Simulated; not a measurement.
# Ag4La4O4S4, r2SCAN: a self-consistent calculation at fixed positions

Program: an electronic-structure code (development build), plane waves with its own PAW datasets. The cell is a crystal's, with a point defect. It was generated, and needn't be a real material. It carries a charge of -1 e.

## Input

Lengths are in Å, energies in eV and positions fractional. Keys for the starting density, mixing and convergence are left out.

```yaml
crystal:
  lattice:
    - [8.323117, 0.087448, 0.018234]
    - [0.043724, 4.113145, -0.034401]
    - [4.181906, -0.033055, 9.274579]
  atoms:
    - { symbol: Ag, position: [0.113656, 0.250529, 0.500394] }
    - { symbol: Ag, position: [0.613204, 0.246262, 0.512595] }
    - { symbol: La, position: [0.38409, 0.776742, 0.498612] }
    - { symbol: Ag, position: [0.861109, 0.751511, 0.505176] }
    - { symbol: O, position: [0.372764, 0.254921, 0.00056] }
    - { symbol: O, position: [0.859076, 0.253527, 0.014343] }
    - { symbol: O, position: [0.131253, 0.733095, 0.993638] }
    - { symbol: O, position: [0.622467, 0.746987, 0.003781] }
    - { symbol: S, position: [0.275022, 0.22806, 0.712427] }
    - { symbol: S, position: [0.805704, 0.228903, 0.683038] }
    - { symbol: S, position: [0.200862, 0.782311, 0.308069] }
    - { symbol: S, position: [0.744159, 0.787347, 0.305349] }
    - { symbol: La, position: [0.053254, 0.261942, 0.145647] }
    - { symbol: La, position: [0.562328, 0.24139, 0.132762] }
    - { symbol: La, position: [0.435748, 0.76247, 0.870351] }
    - { symbol: Ag, position: [0.953414, 0.727052, 0.865188] }
kpoints:
  mp_grid: { grid: [3, 5, 2], shift: [0.5, 0.5, 0.5] }
magnetization:
  spin_polarized: false
scf:
  occupations: { method: fermi_dirac }
hamiltonian:
  pseudopotentials: { kind: paw }
  xc: r2scan
total_charge: -1
basis:
  ecutwfc: 500
```

## Result

- Free energy: -61378.2789 eV per cell, -3836.1424 eV per atom (its zero depends on the PAW datasets)
- Energy extrapolated to zero smearing: -61378.2313 eV per cell
- Valence electrons: 169
- k-points at the start of the run: 15
- Spin: not polarised

Electrons near each atom are the smooth valence density's integral over a sphere (radii in Å: Ag 1.40, La 1.40, O 0.95, S 1.32). The spheres may overlap, only waves up to 11 Å⁻¹ are summed, and the values aren't ionic charges.

| Atom | Electrons |
|---|---|
| Ag 1 | 18.15 |
| Ag 2 | 18.17 |
| La 3 | 8.39 |
| Ag 4 | 18.12 |
| O 5 | 5.72 |
| O 6 | 5.63 |
| O 7 | 5.67 |
| O 8 | 5.67 |
| S 9 | 5.37 |
| S 10 | 5.29 |
| S 11 | 5.38 |
| S 12 | 5.38 |
| La 13 | 8.17 |
| La 14 | 8.31 |
| La 15 | 8.27 |
| Ag 16 | 17.83 |

Long-wave Fourier components of the smooth valence density, as the integral over the cell of the density times exp(-iG·r), in electrons:

| h k l | d, Å | Re | Im |
|---|---|---|---|
| 0 0 1 | 9.264 | -16.5 | 7.43 |
| 1 0 1 | 7.604 | -2.08 | -1.66 |
| 1 0 0 | 7.578 | 15.2 | 9.63 |
| 1 0 2 | 4.971 | 4.00 | 18.0 |
| 1 0 -1 | 4.949 | 0.19 | -11.8 |
| 0 0 2 | 4.632 | 58.0 | 5.25 |
| 2 0 1 | 4.161 | -2.52 | 17.7 |
| 0 1 0 | 4.112 | 1.54 | -0.35 |
| 2 0 2 | 3.802 | -8.02 | -2.55 |
| 2 0 0 | 3.789 | 12.2 | -3.09 |
| 0 1 -1 | 3.782 | 5.32 | 16.8 |
| 0 1 1 | 3.735 | -13.8 | 13.4 |
| 1 1 0 | 3.655 | -12.9 | 14.0 |
| 1 1 1 | 3.636 | -1.18 | -2.23 |

This state isn't known to be the ground state.
